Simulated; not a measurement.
# O3PbTi, r2SCAN: a self-consistent calculation at fixed positions

Program: an electronic-structure code (development build), plane waves with its own PAW datasets. The cell is strained, with displaced atoms. It was generated, and needn't be a real material.

## Input

Lengths are in Å, energies in eV and positions fractional. Keys for the starting density, mixing and convergence are left out.

```yaml
crystal:
  lattice:
    - [3.8604739, -0.00201873, -0.06784334]
    - [-0.00201873, 3.94571429, 0.01431156]
    - [-0.071856, 0.01515804, 4.17040045]
  atoms:
    - { symbol: O, position: [0.5184437, 0.99678388, 0.61900801] }
    - { symbol: O, position: [0.00905337, 0.50558238, 0.619244] }
    - { symbol: O, position: [0.50912561, 0.4919519, 0.12909503] }
    - { symbol: Pb, position: [0.01003572, 0.00265476, 0.00557064] }
    - { symbol: Ti, position: [0.50375733, 0.49926212, 0.54001281] }
kpoints:
  mp_grid: { grid: [5, 5, 4], shift: [0.5, 0.0, 0.0] }
magnetization:
  spin_polarized: false
scf:
  occupations: { method: fermi_dirac }
  lower_state_search: "off"
hamiltonian:
  pseudopotentials: { kind: paw }
  xc: r2scan
basis:
  ecutwfc: 500
```

## Result

- Free energy: -16135.8111 eV per cell, -3227.1622 eV per atom (its zero depends on the PAW datasets)
- Energy extrapolated to zero smearing: -16135.8111 eV per cell
- Valence electrons: 44
- k-points at the start of the run: 51
- Spin: not polarised

Electrons near each atom are the smooth valence density's integral over a sphere (radii in Å: O 0.95, Pb 1.40, Ti 1.40). The spheres may overlap, only waves up to 11 Å⁻¹ are summed, and the values aren't ionic charges.

| Atom | Electrons |
|---|---|
| O 1 | 5.74 |
| O 2 | 5.76 |
| O 3 | 5.76 |
| Pb 4 | 11.82 |
| Ti 5 | 12.16 |

Long-wave Fourier components of the smooth valence density, as the integral over the cell of the density times exp(-iG·r), in electrons:

| h k l | d, Å | Re | Im |
|---|---|---|---|
| 0 0 1 | 4.168 | -2.96 | 5.13 |
| 0 1 0 | 3.946 | -4.32 | -0.17 |
| 1 0 0 | 3.859 | -4.31 | 0.20 |
| 1 0 -1 | 2.882 | 10.9 | -1.86 |
| 0 1 1 | 2.876 | 10.5 | 0.78 |
| 0 1 -1 | 2.855 | 11.1 | -1.61 |
| 1 0 1 | 2.784 | 10.4 | 0.58 |
| 1 -1 0 | 2.760 | 9.21 | -0.29 |
| 1 1 0 | 2.758 | 9.21 | 0.10 |
| 1 -1 -1 | 2.334 | 8.53 | 5.69 |
| 1 1 -1 | 2.321 | 8.29 | 5.62 |
| 1 1 1 | 2.279 | 7.13 | -7.17 |
| 1 -1 1 | 2.270 | 6.92 | -7.06 |
| 0 0 2 | 2.084 | 9.26 | -12.4 |

This state isn't known to be the ground state.
